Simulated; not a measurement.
# URu3, r2SCAN +U: a self-consistent calculation at fixed positions

Program: an electronic-structure code (development build), plane waves with its own PAW datasets. The cell matches entry 1527902 of the Crystallography Open Database, at 1.001 times its volume per atom.

## Input

Lengths are in Å, energies in eV and positions fractional. Keys for the starting density, mixing and convergence are left out.

```yaml
crystal:
  lattice:
    - [3.97873225, 0.0, 0.0]
    - [0.0, 3.97873225, 0.0]
    - [0.0, 0.0, 3.97873225]
  atoms:
    - { symbol: U, position: [0.0, 0.0, 0.0], spin: 2.0 }
    - { symbol: Ru, position: [0.0, 0.5, 0.5], spin: 2.0 }
    - { symbol: Ru, position: [0.5, 0.0, 0.5], spin: 2.0 }
    - { symbol: Ru, position: [0.5, 0.5, 0.0], spin: 2.0 }
kpoints:
  mp_grid: { grid: [5, 5, 5], shift: [0.5, 0.5, 0.5] }
magnetization:
  spin_polarized: true
scf:
  occupations: { method: gaussian, width: 0.0788 }
hamiltonian:
  pseudopotentials: { kind: paw }
  xc: r2scan
  hubbard:
    projectors: all-electron-ortho-atomic
    sites:
      - { species: Ru, l: d, u: 2.9, j: 0.65 }
      - { species: U, l: f, u: 5.15, j: 0.95 }
basis:
  ecutwfc: 500
```

## Result

- Free energy: -31763.5319 eV per cell, -7940.8830 eV per atom (its zero depends on the PAW datasets)
- Energy extrapolated to zero smearing: -31763.5304 eV per cell
- Valence electrons: 62
- k-points at the start of the run: 10
- Spin: collinear
- Total spin moment of the cell: about 0.2 μB

Electrons near each atom are the smooth valence density's integral over a sphere (radii in Å: U 1.40, Ru 1.40). The spheres may overlap, only waves up to 11 Å⁻¹ are summed, and the values aren't ionic charges. The spin moments are the program's own, from other spheres that don't overlap.

| Atom | Electrons | Spin moment, μB |
|---|---|---|
| U 1 | 11.36 | -2.25 |
| Ru 2 | 15.42 | 0.92 |
| Ru 3 | 15.42 | 0.92 |
| Ru 4 | 15.42 | 0.92 |

Long-wave Fourier components of the smooth valence density, as the integral over the cell of the density times exp(-iG·r), in electrons:

| h k l | d, Å | Re | Im |
|---|---|---|---|
| 0 0 1 | 3.979 | -3.85 | 0.00 |
| 0 1 0 | 3.979 | -3.85 | 0.00 |
| 1 0 0 | 3.979 | -3.85 | 0.00 |
| 0 1 1 | 2.813 | -4.20 | 0.00 |
| 0 1 -1 | 2.813 | -4.20 | 0.00 |
| 1 0 1 | 2.813 | -4.20 | 0.00 |
| 1 0 -1 | 2.813 | -4.20 | 0.00 |
| 1 1 0 | 2.813 | -4.20 | 0.00 |
| 1 -1 0 | 2.813 | -4.20 | 0.00 |
| 1 1 1 | 2.297 | 24.5 | 0.00 |
| 1 1 -1 | 2.297 | 24.5 | 0.00 |
| 1 -1 1 | 2.297 | 24.5 | 0.00 |
| 1 -1 -1 | 2.297 | 24.5 | 0.00 |
| 0 0 2 | 1.989 | 19.0 | 0.00 |

This state isn't known to be the ground state. An open f shell has many self-consistent states, and a run often ends in a higher one.
